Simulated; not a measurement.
# Cs4O6Pb4, r2SCAN: a self-consistent calculation at fixed positions

Program: an electronic-structure code (development build), plane waves with its own PAW datasets. The cell is a slab in vacuum. It was generated, and needn't be a real material.

## Input

Lengths are in Å, energies in eV and positions fractional. Keys for the starting density, mixing and convergence are left out.

```yaml
crystal:
  lattice:
    - [7.459569, 0.0, 0.0]
    - [-2.390685, -7.460745, 0.0]
    - [0.0, 0.0, 22.23940355]
  atoms:
    - { symbol: Cs, position: [0.685757, 0.722534, 0.55479046] }
    - { symbol: Cs, position: [0.400079, 0.945012, 0.39842988] }
    - { symbol: Cs, position: [0.932289, 0.475464, 0.38376834] }
    - { symbol: Cs, position: [0.154248, 0.132409, 0.53153495] }
    - { symbol: O, position: [0.804043, 0.101078, 0.61163446] }
    - { symbol: O, position: [0.992621, 0.775829, 0.46765155] }
    - { symbol: O, position: [0.073868, 0.809864, 0.61779551] }
    - { symbol: O, position: [0.528617, 0.343866, 0.59377281] }
    - { symbol: O, position: [0.194016, 0.231166, 0.4028115] }
    - { symbol: O, position: [0.406937, 0.910997, 0.52118429] }
    - { symbol: Pb, position: [0.452874, 0.435309, 0.40183631] }
    - { symbol: Pb, position: [0.931796, 0.928827, 0.3822045] }
    - { symbol: Pb, position: [0.68429, 0.227051, 0.54387978] }
    - { symbol: Pb, position: [0.163056, 0.676691, 0.53955795] }
kpoints:
  mp_grid: { grid: [3, 3, 1], shift: [0.5, 0.5, 0.0] }
magnetization:
  spin_polarized: false
scf:
  occupations: { method: fermi_dirac }
  lower_state_search: "off"
hamiltonian:
  pseudopotentials: { kind: paw }
  xc: r2scan
efield:
  axis: 3
  dipole_correction: true
  amplitude: -0.273
basis:
  ecutwfc: 500
```

## Result

- Free energy: -73830.3423 eV per cell, -5273.5959 eV per atom (its zero depends on the PAW datasets)
- Energy extrapolated to zero smearing: -73830.0784 eV per cell
- Valence electrons: 128
- k-points at the start of the run: 5
- Spin: not polarised

Electrons near each atom are the smooth valence density's integral over a sphere (radii in Å: Cs 1.40, O 0.95, Pb 1.40). The spheres may overlap, only waves up to 11 Å⁻¹ are summed, and the values aren't ionic charges.

| Atom | Electrons |
|---|---|
| Cs 1 | 6.70 |
| Cs 2 | 6.71 |
| Cs 3 | 6.70 |
| Cs 4 | 6.72 |
| O 5 | 5.41 |
| O 6 | 5.55 |
| O 7 | 5.37 |
| O 8 | 5.51 |
| O 9 | 5.55 |
| O 10 | 5.55 |
| Pb 11 | 12.01 |
| Pb 12 | 11.87 |
| Pb 13 | 12.09 |
| Pb 14 | 11.99 |

Long-wave Fourier components of the smooth valence density, as the integral over the cell of the density times exp(-iG·r), in electrons:

| h k l | d, Å | Re | Im |
|---|---|---|---|
| 0 0 1 | 22.239 | -109 | -8.68 |
| 0 0 2 | 11.120 | 62.6 | 8.84 |
| 0 1 0 | 7.461 | 9.88 | 2.59 |
| 0 0 3 | 7.413 | -10.6 | 1.72 |
| 1 0 0 | 7.104 | 7.23 | -2.90 |
| 0 1 1 | 7.073 | -8.67 | -0.60 |
| 0 1 -1 | 7.073 | -7.64 | -4.98 |
| 1 0 1 | 6.767 | -10.4 | 0.68 |
| 1 0 -1 | 6.767 | 1.12 | 6.49 |
| 0 1 2 | 6.195 | 4.99 | 0.08 |
| 0 1 -2 | 6.195 | 3.36 | 7.28 |
| 1 -1 0 | 6.170 | 1.99 | -18.7 |
| 1 0 2 | 5.986 | 8.88 | -0.76 |
| 1 0 -2 | 5.986 | -10.8 | -9.34 |

This state isn't known to be the ground state.
